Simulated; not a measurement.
# Cd6Nd2Y3, r2SCAN: a self-consistent calculation at fixed positions

Program: an electronic-structure code (development build), plane waves with its own PAW datasets. The cell is a known structure type with other elements put in, at an estimated volume. It was generated, and needn't be a real material.

## Input

Lengths are in Å, energies in eV and positions fractional. Keys for the starting density, mixing and convergence are left out.

```yaml
crystal:
  lattice:
    - [8.54319, 0.0, 0.0]
    - [-4.271595, 7.398621, 0.0]
    - [0.0, 0.0, 4.565547]
  atoms:
    - { symbol: Cd, position: [0.1897, 0.0, 0.0] }
    - { symbol: Cd, position: [0.8103, 0.8103, 0.0] }
    - { symbol: Cd, position: [0.0, 0.1897, 0.0] }
    - { symbol: Nd, position: [0.3333, 0.6667, 0.0] }
    - { symbol: Nd, position: [0.6667, 0.3333, 0.0] }
    - { symbol: "Y", position: [0.3827, 0.0, 0.5] }
    - { symbol: "Y", position: [0.6173, 0.6173, 0.5] }
    - { symbol: "Y", position: [0.0, 0.3827, 0.5] }
    - { symbol: Cd, position: [0.7112, 0.0, 0.5] }
    - { symbol: Cd, position: [0.2888, 0.2888, 0.5] }
    - { symbol: Cd, position: [0.0, 0.7112, 0.5] }
kpoints:
  mp_grid: { grid: [3, 3, 4], shift: [0.0, 0.0, 0.5] }
magnetization:
  spin_polarized: false
scf:
  occupations: { method: fermi_dirac }
  lower_state_search: standard
hamiltonian:
  pseudopotentials: { kind: paw }
  xc: r2scan
basis:
  ecutwfc: 500
```

## Result

- Free energy: -75871.9396 eV per cell, -6897.4491 eV per atom (its zero depends on the PAW datasets)
- Energy extrapolated to zero smearing: -75871.4856 eV per cell
- Valence electrons: 181
- k-points at the start of the run: 18 (the crystal's symmetry wasn't imposed)
- Spin: not polarised

Electrons near each atom are the smooth valence density's integral over a sphere (radii in Å: Cd 1.40, Nd 1.40, Y 1.40). The spheres may overlap, only waves up to 11 Å⁻¹ are summed, and the values aren't ionic charges.

| Atom | Electrons |
|---|---|
| Cd 1 | 18.94 |
| Cd 2 | 18.94 |
| Cd 3 | 18.94 |
| Nd 4 | 11.49 |
| Nd 5 | 11.49 |
| Y 6 | 9.01 |
| Y 7 | 9.01 |
| Y 8 | 9.01 |
| Cd 9 | 18.89 |
| Cd 10 | 18.89 |
| Cd 11 | 18.89 |

Long-wave Fourier components of the smooth valence density, as its integral over the cell times exp(-iG·r), in electrons:

| h k l | d, Å | Re | Im |
|---|---|---|---|
| 0 1 0 | 7.399 | 25.3 | 0.00 |
| 1 0 0 | 7.399 | 25.3 | 0.00 |
| 1 -1 0 | 7.399 | 25.3 | 0.00 |
| 0 0 1 | 4.566 | -3.59 | 0.00 |
| 1 1 0 | 4.272 | -13.7 | 3.15 |
| 1 -2 0 | 4.272 | -13.7 | 3.14 |
| 2 -1 0 | 4.272 | -13.7 | -3.14 |
| 0 1 1 | 3.885 | 13.8 | 0.01 |
| 0 1 -1 | 3.885 | 13.8 | 0.00 |
| 1 0 1 | 3.885 | 13.8 | 0.00 |
| 1 0 -1 | 3.885 | 13.8 | 0.01 |
| 1 -1 1 | 3.885 | 13.8 | 0.00 |
| 1 -1 -1 | 3.885 | 13.8 | 0.00 |
| 0 2 0 | 3.699 | -19.1 | 0.00 |

This state isn't known to be the ground state.
